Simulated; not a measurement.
# Au, r2SCAN: a self-consistent calculation at fixed positions

Program: an electronic-structure code (development build), plane waves with its own PAW datasets. The cell is a known structure type with other elements put in, at an estimated volume. It was generated, and needn't be a real material.

## Input

Lengths are in Å, energies in eV and positions fractional. Keys for the starting density, mixing and convergence are left out.

```yaml
crystal:
  lattice:
    - [-1.777313, 1.777313, 1.466227]
    - [1.777313, -1.777313, 1.466227]
    - [1.777313, 1.777313, -1.466227]
  atoms:
    - { symbol: Au, position: [0.0, 0.0, 0.0] }
kpoints:
  mp_grid: { grid: [8, 8, 7], shift: [0.0, 0.0, 0.0] }
magnetization:
  spin_polarized: false
scf:
  occupations: { method: fermi_dirac, width: 0.0395 }
  lower_state_search: "off"
hamiltonian:
  pseudopotentials: { kind: paw }
  xc: r2scan
basis:
  ecutwfc: 500
```

## Result

- Free energy: -13163.4652 eV per cell, -13163.4652 eV per atom (its zero depends on the PAW datasets)
- Energy extrapolated to zero smearing: -13163.4636 eV per cell
- Valence electrons: 19
- k-points at the start of the run: 129
- Spin: not polarised

Electrons near each atom are the smooth valence density's integral over a sphere (radii in Å: Au 1.40). The spheres may overlap, only waves up to 11 Å⁻¹ are summed, and the values aren't ionic charges.

| Atom | Electrons |
|---|---|
| Au 1 | 17.80 |

Long-wave Fourier components of the smooth valence density, as its integral over the cell times exp(-iG·r), in electrons:

| h k l | d, Å | Re | Im |
|---|---|---|---|
| 0 0 1 | 2.514 | 9.78 | 0.00 |
| 1 -1 0 | 2.514 | 9.78 | 0.00 |
| 0 1 0 | 2.262 | 8.56 | 0.00 |
| 0 1 -1 | 2.262 | 8.56 | 0.00 |
| 1 0 0 | 2.262 | 8.56 | 0.00 |
| 1 0 -1 | 2.262 | 8.56 | 0.00 |
| 1 -1 1 | 1.777 | 5.69 | 0.00 |
| 1 -1 -1 | 1.777 | 5.69 | 0.00 |
| 1 1 -1 | 1.466 | 3.56 | 0.00 |
| 0 1 1 | 1.397 | 3.06 | 0.00 |
| 0 1 -2 | 1.397 | 3.06 | 0.00 |
| 1 0 1 | 1.397 | 3.06 | 0.00 |
| 1 0 -2 | 1.397 | 3.06 | 0.00 |
| 1 -2 0 | 1.397 | 3.06 | 0.00 |

This state isn't known to be the ground state.
